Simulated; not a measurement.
# CuSiC4N4, PBE: a self-consistent calculation at fixed positions

Program: an electronic-structure code (development build), plane waves with its own PAW datasets. The cell is a known structure type with other elements put in, then strained and with its atoms displaced. It was generated, and needn't be a real material.

## Input

Lengths are in Å, energies in eV and positions fractional. Keys for the starting density, mixing and convergence are left out.

```yaml
crystal:
  lattice:
    - [5.558726, 0.020428, 0.013375]
    - [0.020428, 5.554408, -0.034821]
    - [0.013375, -0.034821, 5.528669]
  atoms:
    - { symbol: Cu, position: [0.483876, 0.506672, 0.491135] }
    - { symbol: Si, position: [0.002701, 0.98832, 0.001881] }
    - { symbol: C, position: [0.847556, 0.168961, 0.176174] }
    - { symbol: C, position: [0.16143, 0.17163, 0.838893] }
    - { symbol: C, position: [0.169131, 0.827491, 0.165895] }
    - { symbol: C, position: [0.838102, 0.829052, 0.839245] }
    - { symbol: "N", position: [0.712477, 0.298462, 0.289834] }
    - { symbol: "N", position: [0.286871, 0.28724, 0.703736] }
    - { symbol: "N", position: [0.29132, 0.721578, 0.299304] }
    - { symbol: "N", position: [0.718525, 0.708361, 0.704739] }
kpoints:
  mp_grid: { grid: [3, 3, 3], shift: [0.0, 0.0, 0.0] }
magnetization:
  spin_polarized: false
scf:
  occupations: { method: fermi_dirac }
  lower_state_search: "off"
hamiltonian:
  pseudopotentials: { kind: paw }
  xc: pbe
basis:
  ecutwfc: 420
```

## Result

- Free energy: -9791.9549 eV per cell, -979.1955 eV per atom (its zero depends on the PAW datasets)
- Energy extrapolated to zero smearing: -9791.8438 eV per cell
- Valence electrons: 59
- k-points at the start of the run: 14
- Spin: not polarised

Electrons near each atom are the smooth valence density's integral over a sphere (radii in Å: Cu 1.40, Si 1.40, C 1.06, N 1.02). The spheres may overlap, only waves up to 11 Å⁻¹ are summed, and the values aren't ionic charges.

| Atom | Electrons |
|---|---|
| Cu 1 | 18.79 |
| Si 2 | 6.68 |
| C 3 | 4.77 |
| C 4 | 4.74 |
| C 5 | 4.97 |
| C 6 | 4.86 |
| N 7 | 5.17 |
| N 8 | 5.15 |
| N 9 | 5.29 |
| N 10 | 5.17 |

Long-wave Fourier components of the smooth valence density, as its integral over the cell times exp(-iG·r), in electrons:

| h k l | d, Å | Re | Im |
|---|---|---|---|
| 1 0 0 | 5.559 | -11.5 | -1.90 |
| 0 1 0 | 5.554 | -12.5 | 1.06 |
| 0 0 1 | 5.528 | -12.8 | -1.20 |
| 1 1 0 | 3.943 | 21.6 | 0.27 |
| 0 1 -1 | 3.943 | 21.6 | -1.32 |
| 1 0 1 | 3.929 | 21.7 | 2.61 |
| 1 -1 0 | 3.914 | 21.5 | 1.70 |
| 1 0 -1 | 3.910 | 21.9 | 0.62 |
| 0 1 1 | 3.894 | 21.6 | 0.14 |
| 1 1 -1 | 3.219 | -11.9 | 19.2 |
| 1 -1 1 | 3.213 | -12.0 | 15.8 |
| 1 1 1 | 3.202 | -13.3 | -20.6 |
| 1 -1 -1 | 3.176 | -12.3 | -20.1 |
| 2 0 0 | 2.779 | 0.00 | 3.30 |

This state isn't known to be the ground state.
